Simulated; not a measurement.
# Ni4Sb4Se4, PBE: a self-consistent calculation at fixed positions

Program: an electronic-structure code (development build), plane waves with its own PAW datasets. The cell matches entry 9012261 of the Crystallography Open Database, at 1.050 times its volume per atom.

## Input

Lengths are in Å, energies in eV and positions fractional. Keys for the starting density, mixing and convergence are left out.

```yaml
crystal:
  lattice:
    - [6.18619, 0.0, 0.0]
    - [0.0, 6.18619, 0.0]
    - [0.0, 0.0, 6.18619]
  atoms:
    - { symbol: Ni, position: [0.9871, 0.9871, 0.9871] }
    - { symbol: Ni, position: [0.5129, 0.0129, 0.4871] }
    - { symbol: Ni, position: [0.4871, 0.5129, 0.0129] }
    - { symbol: Ni, position: [0.0129, 0.4871, 0.5129] }
    - { symbol: Sb, position: [0.6278, 0.6278, 0.6278] }
    - { symbol: Sb, position: [0.8722, 0.3722, 0.1278] }
    - { symbol: Sb, position: [0.1278, 0.8722, 0.3722] }
    - { symbol: Sb, position: [0.3722, 0.1278, 0.8722] }
    - { symbol: Se, position: [0.3784, 0.3784, 0.3784] }
    - { symbol: Se, position: [0.1216, 0.6216, 0.8784] }
    - { symbol: Se, position: [0.8784, 0.1216, 0.6216] }
    - { symbol: Se, position: [0.6216, 0.8784, 0.1216] }
kpoints:
  mp_grid: { grid: [3, 3, 3], shift: [0.0, 0.0, 0.0] }
magnetization:
  spin_polarized: false
scf:
  occupations: { method: fermi_dirac }
  lower_state_search: "off"
hamiltonian:
  pseudopotentials: { kind: paw }
  xc: pbe
basis:
  ecutwfc: 420
```

## Result

- Free energy: -71176.5723 eV per cell, -5931.3810 eV per atom (its zero depends on the PAW datasets)
- Energy extrapolated to zero smearing: -71176.4498 eV per cell
- Valence electrons: 196
- k-points at the start of the run: 4
- Spin: not polarised

Electrons near each atom are the smooth valence density's integral over a sphere (radii in Å: Ni 1.38, Sb 1.40, Se 1.40). The spheres may overlap, only waves up to 11 Å⁻¹ are summed, and the values aren't ionic charges.

| Atom | Electrons |
|---|---|
| Ni 1 | 17.72 |
| Ni 2 | 17.72 |
| Ni 3 | 17.72 |
| Ni 4 | 17.72 |
| Sb 5 | 13.05 |
| Sb 6 | 13.05 |
| Sb 7 | 13.05 |
| Sb 8 | 13.05 |
| Se 9 | 15.08 |
| Se 10 | 15.08 |
| Se 11 | 15.08 |
| Se 12 | 15.08 |

Long-wave Fourier components of the smooth valence density, as its integral over the cell times exp(-iG·r), in electrons:

| h k l | d, Å | Re | Im |
|---|---|---|---|
| 0 1 1 | 4.374 | 0.00 | 8.55 |
| 0 1 -1 | 4.374 | 0.00 | 8.55 |
| 1 0 1 | 4.374 | 0.00 | 8.55 |
| 1 0 -1 | 4.374 | 0.00 | -8.55 |
| 1 1 0 | 4.374 | 0.00 | 8.55 |
| 1 -1 0 | 4.374 | 0.00 | 8.55 |
| 1 1 1 | 3.572 | 26.6 | 0.91 |
| 1 1 -1 | 3.572 | 26.6 | -0.91 |
| 1 -1 1 | 3.572 | 26.6 | -0.91 |
| 1 -1 -1 | 3.572 | 26.6 | 0.91 |
| 0 0 2 | 3.093 | 55.2 | 0.00 |
| 0 2 0 | 3.093 | 55.2 | 0.00 |
| 2 0 0 | 3.093 | 55.2 | 0.00 |
| 0 1 2 | 2.767 | 0.00 | 1.45 |

This state isn't known to be the ground state.
